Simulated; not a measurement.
# SiCaO4Li, r2SCAN: a self-consistent calculation at fixed positions

Program: an electronic-structure code (development build), plane waves with its own PAW datasets. The cell is a crystal's, with a point defect. It was generated, and needn't be a real material.

## Input

Lengths are in Å, energies in eV and positions fractional. Keys for the starting density, mixing and convergence are left out.

```yaml
crystal:
  lattice:
    - [-2.477349, 2.522125, 3.181623]
    - [2.538906, -2.478645, 3.195689]
    - [2.56225, 2.563545, -3.14779]
  atoms:
    - { symbol: Si, position: [0.028233, 0.02004, 0.996475] }
    - { symbol: Ca, position: [0.449325, 0.483542, 0.976725] }
    - { symbol: O, position: [0.287115, 0.33942, 0.327845] }
    - { symbol: O, position: [0.656779, 0.054197, 0.950928] }
    - { symbol: O, position: [0.9654, 0.953454, 0.643144] }
    - { symbol: O, position: [0.055198, 0.735198, 0.082377] }
    - { symbol: Li, position: [0.745121, 0.272468, 0.538664] }
kpoints:
  mp_grid: { grid: [5, 5, 5], shift: [0.0, 0.5, 0.5] }
magnetization:
  spin_polarized: false
scf:
  occupations: { method: fermi_dirac }
  lower_state_search: "off"
hamiltonian:
  pseudopotentials: { kind: paw }
  xc: r2scan
basis:
  ecutwfc: 500
```

## Result

- Free energy: -4945.4909 eV per cell, -706.4987 eV per atom (its zero depends on the PAW datasets)
- Energy extrapolated to zero smearing: -4945.4087 eV per cell
- Valence electrons: 41
- k-points at the start of the run: 63
- Spin: not polarised

Electrons near each atom are the smooth valence density's integral over a sphere (radii in Å: Si 1.40, Ca 1.40, O 0.95, Li 1.40). The spheres may overlap, only waves up to 11 Å⁻¹ are summed, and the values aren't ionic charges.

| Atom | Electrons |
|---|---|
| Si 1 | 8.91 |
| Ca 2 | 8.42 |
| O 3 | 5.93 |
| O 4 | 5.67 |
| O 5 | 5.93 |
| O 6 | 5.81 |
| Li 7 | 2.93 |

Long-wave Fourier components of the smooth valence density, as its integral over the cell times exp(-iG·r), in electrons:

| h k l | d, Å | Re | Im |
|---|---|---|---|
| 0 1 0 | 4.019 | 1.27 | -2.43 |
| 1 0 0 | 4.000 | 1.11 | -1.83 |
| 0 1 -1 | 3.950 | -0.92 | -2.07 |
| 1 0 -1 | 3.946 | 2.08 | -0.96 |
| 0 0 1 | 3.661 | 9.59 | -0.04 |
| 1 -1 0 | 3.542 | 9.28 | 0.61 |
| 1 1 -1 | 3.188 | 1.61 | 1.03 |
| 1 -1 -1 | 2.549 | -0.76 | 0.01 |
| 1 -1 1 | 2.542 | -3.20 | -0.08 |
| 1 1 0 | 2.432 | 7.03 | 13.7 |
| 1 1 -2 | 2.377 | 6.28 | 10.7 |
| 0 2 -1 | 2.374 | 3.08 | -12.3 |
| 2 0 -1 | 2.365 | 6.40 | -8.55 |
| 0 1 1 | 2.188 | -2.95 | 8.39 |

This state isn't known to be the ground state.
